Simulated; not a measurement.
# Cs2Cl6Ru, revPBE0: a self-consistent calculation at fixed positions

Program: an electronic-structure code (development build), plane waves with its own PAW datasets. The cell is a known structure type with other elements put in, at an estimated volume. It was generated, and needn't be a real material.

## Input

Lengths are in Å, energies in eV and positions fractional. Keys for the starting density, mixing and convergence are left out.

```yaml
crystal:
  lattice:
    - [0.0, 5.096627, 5.096627]
    - [5.096627, 0.0, 5.096627]
    - [5.096627, 5.096627, 0.0]
  atoms:
    - { symbol: Cs, position: [0.25, 0.25, 0.25] }
    - { symbol: Cs, position: [0.75, 0.75, 0.75] }
    - { symbol: Cl, position: [0.7698, 0.2302, 0.2302] }
    - { symbol: Cl, position: [0.2302, 0.7698, 0.2302] }
    - { symbol: Cl, position: [0.2302, 0.7698, 0.7698] }
    - { symbol: Cl, position: [0.7698, 0.2302, 0.7698] }
    - { symbol: Cl, position: [0.2302, 0.2302, 0.7698] }
    - { symbol: Cl, position: [0.7698, 0.7698, 0.2302] }
    - { symbol: Ru, position: [0.0, 0.0, 0.0] }
kpoints:
  mp_grid: { grid: [2, 2, 2], shift: [0, 0, 0] }
magnetization:
  spin_polarized: false
scf:
  occupations: { method: methfessel_paxton, width: 0.0189 }
hamiltonian:
  pseudopotentials: { kind: paw }
  xc: revpbe0
basis:
  ecutwfc: 420
```

## Result

The hybrid ran on the mesh above. Its free energy and density were then corrected to a 3×3×3 mesh, by adding the change that a revPBE run showed between the two meshes.

- Free energy: -23748.0245 eV per cell, -2638.6694 eV per atom (its zero depends on the PAW datasets)
- Valence electrons: 76
- k-points at the start of the run: 3
- Spin: not polarised

Electrons near each atom are the smooth valence density's integral over a sphere (radii in Å: Cs 1.40, Cl 1.28, Ru 1.40). The spheres may overlap, only waves up to 11 Å⁻¹ are summed, and the values aren't ionic charges.

| Atom | Electrons |
|---|---|
| Cs 1 | 6.70 |
| Cs 2 | 6.70 |
| Cl 3 | 6.24 |
| Cl 4 | 6.24 |
| Cl 5 | 6.24 |
| Cl 6 | 6.24 |
| Cl 7 | 6.24 |
| Cl 8 | 6.24 |
| Ru 9 | 15.11 |

Long-wave Fourier components of the smooth valence density, as its integral over the cell times exp(-iG·r), in electrons:

| h k l | d, Å | Re | Im |
|---|---|---|---|
| 0 0 1 | 5.885 | 18.0 | 0.00 |
| 0 1 0 | 5.885 | 18.0 | 0.00 |
| 1 0 0 | 5.885 | 18.0 | 0.00 |
| 1 1 1 | 5.885 | 18.0 | 0.00 |
| 0 1 1 | 5.097 | 12.7 | 0.00 |
| 1 0 1 | 5.097 | 12.7 | 0.00 |
| 1 1 0 | 5.097 | 12.7 | 0.00 |
| 0 1 -1 | 3.604 | 10.8 | 0.00 |
| 1 0 -1 | 3.604 | 10.8 | 0.00 |
| 1 1 2 | 3.604 | 10.8 | 0.00 |
| 1 2 1 | 3.604 | 10.8 | 0.00 |
| 1 -1 0 | 3.604 | 10.8 | 0.00 |
| 2 1 1 | 3.604 | 10.8 | 0.00 |
| 0 1 2 | 3.073 | 8.80 | 0.00 |

This state isn't known to be the ground state.
